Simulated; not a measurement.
# NBrH4, PBEsol: a self-consistent calculation at fixed positions

Program: an electronic-structure code (development build), plane waves with its own PAW datasets. The cell is strained, with displaced atoms. It was generated, and needn't be a real material.

## Input

Lengths are in Å, energies in eV and positions fractional. Keys for the starting density, mixing and convergence are left out.

```yaml
crystal:
  lattice:
    - [3.947352, 0.024399, 0.083624]
    - [0.024399, 3.908034, -0.034447]
    - [0.083624, -0.034447, 4.030328]
  atoms:
    - { symbol: "N", position: [0.005122, 0.00528, 0.993786] }
    - { symbol: Br, position: [0.499326, 0.503686, 0.497421] }
    - { symbol: H, position: [0.148117, 0.14541, 0.147056] }
    - { symbol: H, position: [0.145453, 0.850465, 0.846615] }
    - { symbol: H, position: [0.8492, 0.852312, 0.151183] }
    - { symbol: H, position: [0.855486, 0.146117, 0.860982] }
kpoints:
  mp_grid: { grid: [5, 5, 5], shift: [0.5, 0.0, 0.5] }
magnetization:
  spin_polarized: false
scf:
  occupations: { method: methfessel_paxton, width: 0.1397 }
  lower_state_search: "off"
hamiltonian:
  pseudopotentials: { kind: paw }
  xc: pbesol
basis:
  ecutwfc: 420
```

## Result

- Free energy: -3180.8483 eV per cell, -530.1414 eV per atom (its zero depends on the PAW datasets)
- Energy extrapolated to zero smearing: -3180.8483 eV per cell
- Valence electrons: 16
- k-points at the start of the run: 63
- Spin: not polarised

Electrons near each atom are the smooth valence density's integral over a sphere (radii in Å: N 1.02, Br 1.40, H 0.66). The spheres may overlap, only waves up to 11 Å⁻¹ are summed, and the values aren't ionic charges.

| Atom | Electrons |
|---|---|
| N 1 | 5.72 |
| Br 2 | 6.10 |
| H 3 | 0.94 |
| H 4 | 1.00 |
| H 5 | 0.86 |
| H 6 | 1.00 |

Long-wave Fourier components of the smooth valence density, as the integral over the cell of the density times exp(-iG·r), in electrons:

| h k l | d, Å | Re | Im |
|---|---|---|---|
| 0 0 1 | 4.027 | 1.25 | 0.07 |
| 1 0 0 | 3.945 | 1.30 | -0.14 |
| 0 1 0 | 3.907 | 1.32 | -0.01 |
| 1 0 1 | 2.879 | 6.82 | 0.11 |
| 0 1 -1 | 2.829 | 6.63 | -0.36 |
| 1 1 0 | 2.794 | 6.50 | -0.26 |
| 0 1 1 | 2.780 | 6.44 | -0.03 |
| 1 0 -1 | 2.760 | 6.35 | -0.25 |
| 1 -1 0 | 2.758 | 6.39 | 0.08 |
| 1 -1 1 | 2.321 | 1.69 | -0.75 |
| 1 1 1 | 2.314 | 1.68 | 0.76 |
| 1 1 -1 | 2.277 | 1.68 | -1.06 |
| 1 -1 -1 | 2.232 | 1.70 | 0.71 |
| 0 0 2 | 2.014 | 2.66 | 0.21 |

This state isn't known to be the ground state.
